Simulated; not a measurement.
# N, PBE: a self-consistent calculation at fixed positions

Program: an electronic-structure code (development build), plane waves with its own PAW datasets. The system is an isolated atom, molecule or cluster in a periodic box.

## Input

Lengths are in Å, energies in eV and positions fractional. Keys for the starting density, mixing and convergence are left out.

```yaml
crystal:
  lattice:
    - [9.089171, 0.0, 0.0]
    - [0.0, 9.696277, 0.0]
    - [0.0, 0.0, 8.514752]
  atoms:
    - { symbol: "N", position: [0.147726, 0.092452, 0.321767] }
kpoints:
  mp_grid: { grid: [1, 1, 1], shift: [0.0, 0.0, 0.0] }
magnetization:
  spin_polarized: false
scf:
  occupations: { method: fermi_dirac }
  lower_state_search: "off"
hamiltonian:
  pseudopotentials: { kind: paw }
  xc: pbe
basis:
  ecutwfc: 420
```

## Result

- Free energy: -376.0254 eV per cell, -376.0254 eV per atom (its zero depends on the PAW datasets)
- Energy extrapolated to zero smearing: -375.8174 eV per cell
- Valence electrons: 5
- k-points at the start of the run: 1
- Spin: not polarised

Electrons near each atom are the smooth valence density's integral over a sphere (radii in Å: N 1.02). The spheres may overlap, only waves up to 11 Å⁻¹ are summed, and the values aren't ionic charges.

| Atom | Electrons |
|---|---|
| N 1 | 3.99 |

Long-wave Fourier components of the smooth valence density, as its integral over the cell times exp(-iG·r), in electrons:

| h k l | d, Å | Re | Im |
|---|---|---|---|
| 0 1 0 | 9.696 | 3.98 | -2.61 |
| 1 0 0 | 9.089 | 2.83 | -3.78 |
| 0 0 1 | 8.515 | -2.04 | -4.22 |
| 1 1 0 | 6.631 | 0.28 | -4.49 |
| 1 -1 0 | 6.631 | 4.23 | -1.53 |
| 0 1 1 | 6.398 | -3.83 | -2.29 |
| 0 1 -1 | 6.398 | 0.58 | 4.43 |
| 1 0 1 | 6.214 | -4.35 | -0.84 |
| 1 0 -1 | 6.214 | 2.04 | 3.94 |
| 1 1 1 | 5.232 | -3.91 | 1.60 |
| 1 1 -1 | 5.232 | 3.69 | 2.07 |
| 1 -1 1 | 5.232 | -3.03 | -2.95 |
| 1 -1 -1 | 5.232 | -0.44 | 4.21 |
| 0 2 0 | 4.848 | 1.64 | -3.78 |

This state isn't known to be the ground state.
